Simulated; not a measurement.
# TbS2Na, a composed functional: a self-consistent calculation at fixed positions

Program: an electronic-structure code (development build), plane waves with its own PAW datasets. The cell is a known structure type with other elements put in, at an estimated volume. It was generated, and needn't be a real material.

## Input

Lengths are in Å, energies in eV and positions fractional. Keys for the starting density, mixing and convergence are left out.

```yaml
crystal:
  lattice:
    - [3.988542, 0.0, 0.0]
    - [-1.994271, 3.45418, 0.0]
    - [-1.994271, 1.15139, 6.711362]
  atoms:
    - { symbol: Tb, position: [0.0, 0.0, 0.0], spin: 6.0 }
    - { symbol: S, position: [0.25731, 0.74269, 0.77193] }
    - { symbol: S, position: [0.74269, 0.25731, 0.22807] }
    - { symbol: Na, position: [0.5, 0.5, 0.5] }
kpoints:
  mp_grid: { grid: [3, 3, 2], shift: [0, 0, 0] }
magnetization:
  spin_polarized: true
scf:
  occupations: { method: gaussian, width: 0.0162 }
hamiltonian:
  pseudopotentials: { kind: paw }
  xc:
    exchange: hjs_pbesol
    correlation: pbesol
    exx: { coeff: 0.245, omega: 0.205 }
basis:
  ecutwfc: 420
```

## Result

The hybrid ran on the mesh above. Its free energy and density were then corrected to a 5×5×3 mesh, by adding the change that a PBEsol run showed between the two meshes.

- Free energy: -13134.2390 eV per cell, -3283.5597 eV per atom (its zero depends on the PAW datasets)
- Valence electrons: 40
- k-points at the start of the run: 8
- Spin: collinear
- Total spin moment of the cell: about 6.0 μB

Electrons near each atom are the smooth valence density's integral over a sphere (radii in Å: Tb 1.40, S 1.32, Na 1.40). The spheres may overlap, only waves up to 11 Å⁻¹ are summed, and the values aren't ionic charges. The spin moments are the program's own, from other spheres that don't overlap.

| Atom | Electrons | Spin moment, μB |
|---|---|---|
| Tb 1 | 16.62 | 5.99 |
| S 2 | 5.41 | -0.02 |
| S 3 | 5.41 | -0.02 |
| Na 4 | 8.24 | 0.00 |

Long-wave Fourier components of the smooth valence density, as its integral over the cell times exp(-iG·r), in electrons:

| h k l | d, Å | Re | Im |
|---|---|---|---|
| 0 0 1 | 6.711 | 9.85 | 0.00 |
| 0 1 0 | 3.404 | 5.20 | 0.00 |
| 1 0 0 | 3.404 | 5.20 | 0.00 |
| 1 -1 -1 | 3.404 | 5.20 | 0.00 |
| 0 0 2 | 3.356 | 13.2 | 0.00 |
| 0 1 1 | 3.267 | 12.9 | 0.00 |
| 1 -1 0 | 3.267 | 12.9 | 0.00 |
| 1 0 -1 | 3.267 | 12.9 | 0.00 |
| 0 1 -1 | 2.848 | 22.3 | 0.00 |
| 1 0 1 | 2.848 | 22.3 | 0.00 |
| 1 -1 -2 | 2.848 | 22.3 | 0.00 |
| 0 1 2 | 2.622 | 3.00 | 0.00 |
| 1 0 -2 | 2.622 | 3.00 | 0.00 |
| 1 -1 1 | 2.622 | 3.00 | 0.00 |

This state isn't known to be the ground state. An open f shell has many self-consistent states, and a run often ends in a higher one.
